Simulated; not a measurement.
# Zn4Zr4, r2SCAN: a self-consistent calculation at fixed positions

Program: an electronic-structure code (development build), plane waves with its own PAW datasets. The cell is a slab in vacuum. It was generated, and needn't be a real material.

## Input

Lengths are in Å, energies in eV and positions fractional. Keys for the starting density, mixing and convergence are left out.

```yaml
crystal:
  lattice:
    - [3.244628, 0.0, 0.0]
    - [0.107185, 3.301184, 0.0]
    - [0.0, 0.0, 22.50915]
  atoms:
    - { symbol: Zn, position: [0.935692, 0.019354, 0.116458] }
    - { symbol: Zn, position: [0.921286, 0.993443, 0.242264] }
    - { symbol: Zn, position: [0.970134, 0.909718, 0.385496] }
    - { symbol: Zn, position: [0.998517, 0.95656, 0.547389] }
    - { symbol: Zr, position: [0.513608, 0.463994, 0.034753] }
    - { symbol: Zr, position: [0.508571, 0.451751, 0.187963] }
    - { symbol: Zr, position: [0.492173, 0.412693, 0.325002] }
    - { symbol: Zr, position: [0.435531, 0.487355, 0.466578] }
kpoints:
  mp_grid: { grid: [6, 5, 1], shift: [0.5, 0.0, 0.0] }
magnetization:
  spin_polarized: false
scf:
  occupations: { method: fermi_dirac }
  lower_state_search: "off"
hamiltonian:
  pseudopotentials: { kind: paw }
  xc: r2scan
basis:
  ecutwfc: 500
```

## Result

- Free energy: -30081.0504 eV per cell, -3760.1313 eV per atom (its zero depends on the PAW datasets)
- Energy extrapolated to zero smearing: -30080.9452 eV per cell
- Valence electrons: 96
- k-points at the start of the run: 15
- Spin: not polarised

Electrons near each atom are the smooth valence density's integral over a sphere (radii in Å: Zn 1.40, Zr 1.40). The spheres may overlap, only waves up to 11 Å⁻¹ are summed, and the values aren't ionic charges.

| Atom | Electrons |
|---|---|
| Zn 1 | 11.55 |
| Zn 2 | 11.85 |
| Zn 3 | 11.67 |
| Zn 4 | 11.06 |
| Zr 5 | 9.86 |
| Zr 6 | 10.30 |
| Zr 7 | 10.18 |
| Zr 8 | 9.97 |

Long-wave Fourier components of the smooth valence density, as its integral over the cell times exp(-iG·r), in electrons:

| h k l | d, Å | Re | Im |
|---|---|---|---|
| 0 0 1 | 22.509 | -11.8 | -50.7 |
| 0 0 2 | 11.255 | 6.67 | -6.67 |
| 0 0 3 | 7.503 | -8.53 | -5.50 |
| 0 0 4 | 5.627 | 3.25 | -7.13 |
| 0 0 5 | 4.502 | 3.35 | 3.85 |
| 0 0 6 | 3.752 | -1.42 | -15.0 |
| 0 1 0 | 3.301 | 9.15 | -0.93 |
| 0 1 1 | 3.266 | -9.45 | -10.5 |
| 0 1 -1 | 3.266 | -3.02 | -2.97 |
| 1 0 0 | 3.243 | 8.32 | 7.50 |
| 0 0 7 | 3.216 | -2.07 | 7.38 |
| 1 0 1 | 3.210 | -1.00 | 2.66 |
| 1 0 -1 | 3.210 | -15.5 | 6.85 |
| 0 1 2 | 3.168 | -6.95 | -3.08 |

This state isn't known to be the ground state.
